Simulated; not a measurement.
# Pd8Ca4, a composed functional: a self-consistent calculation at fixed positions

Program: an electronic-structure code (development build), plane waves with its own PAW datasets. The cell is a slab in vacuum. It was generated, and needn't be a real material.

## Input

Lengths are in Å, energies in eV and positions fractional. Keys for the starting density, mixing and convergence are left out.

```yaml
crystal:
  lattice:
    - [4.116768, 0.0, 0.0]
    - [1.841876, -5.303655, 0.0]
    - [0.0, 0.0, 31.94570105]
  atoms:
    - { symbol: Pd, position: [0.061647, 0.776259, 0.35445123] }
    - { symbol: Pd, position: [0.962692, 0.151901, 0.48427973] }
    - { symbol: Pd, position: [0.782705, 0.359899, 0.61620021] }
    - { symbol: Pd, position: [0.753691, 0.709451, 0.73392351] }
    - { symbol: Pd, position: [0.631948, 0.585823, 0.30413893] }
    - { symbol: Pd, position: [0.56485, 0.946956, 0.42334514] }
    - { symbol: Pd, position: [0.383482, 0.244601, 0.55824582] }
    - { symbol: Pd, position: [0.204597, 0.628876, 0.66117387] }
    - { symbol: Ca, position: [0.99606, 0.05398, 0.26607649] }
    - { symbol: Ca, position: [0.815792, 0.360485, 0.4036909] }
    - { symbol: Ca, position: [0.723429, 0.642452, 0.51787823] }
    - { symbol: Ca, position: [0.46012, 0.050112, 0.64682104] }
kpoints:
  mp_grid: { grid: [5, 4, 1], shift: [0.5, 0.0, 0.0] }
magnetization:
  spin_polarized: false
scf:
  occupations: { method: fermi_dirac }
  lower_state_search: "off"
hamiltonian:
  pseudopotentials: { kind: paw }
  xc: { exchange: r2scan, correlation: pbesol }
efield:
  axis: 3
  dipole_correction: true
basis:
  ecutwfc: 500
```

## Result

- Free energy: -63247.8682 eV per cell, -5270.6557 eV per atom (its zero depends on the PAW datasets)
- Energy extrapolated to zero smearing: -63247.7436 eV per cell
- Valence electrons: 184
- k-points at the start of the run: 11
- Spin: not polarised

Electrons near each atom are the smooth valence density's integral over a sphere (radii in Å: Pd 1.40, Ca 1.40). The spheres may overlap, only waves up to 11 Å⁻¹ are summed, and the values aren't ionic charges.

| Atom | Electrons |
|---|---|
| Pd 1 | 17.08 |
| Pd 2 | 17.12 |
| Pd 3 | 17.20 |
| Pd 4 | 16.96 |
| Pd 5 | 17.09 |
| Pd 6 | 17.10 |
| Pd 7 | 17.12 |
| Pd 8 | 17.10 |
| Ca 9 | 8.23 |
| Ca 10 | 8.35 |
| Ca 11 | 8.29 |
| Ca 12 | 8.42 |

Long-wave Fourier components of the smooth valence density, as its integral over the cell times exp(-iG·r), in electrons:

| h k l | d, Å | Re | Im |
|---|---|---|---|
| 0 0 1 | 31.946 | -117 | 3.75 |
| 0 0 2 | 15.973 | -0.06 | -3.04 |
| 0 0 3 | 10.649 | 41.7 | 1.19 |
| 0 0 4 | 7.986 | -9.18 | 0.03 |
| 0 0 5 | 6.389 | -13.4 | -5.80 |
| 0 0 6 | 5.324 | 2.60 | 13.1 |
| 0 1 0 | 5.304 | -6.39 | 9.53 |
| 0 1 1 | 5.232 | 2.78 | -2.67 |
| 0 1 -1 | 5.232 | -7.78 | 28.3 |
| 0 1 2 | 5.033 | -6.08 | -26.4 |
| 0 1 -2 | 5.033 | 44.5 | -63.5 |
| 0 1 3 | 4.747 | 10.2 | 20.1 |
| 0 1 -3 | 4.747 | -58.5 | 54.3 |
| 0 0 7 | 4.564 | 0.54 | -6.38 |

This state isn't known to be the ground state.
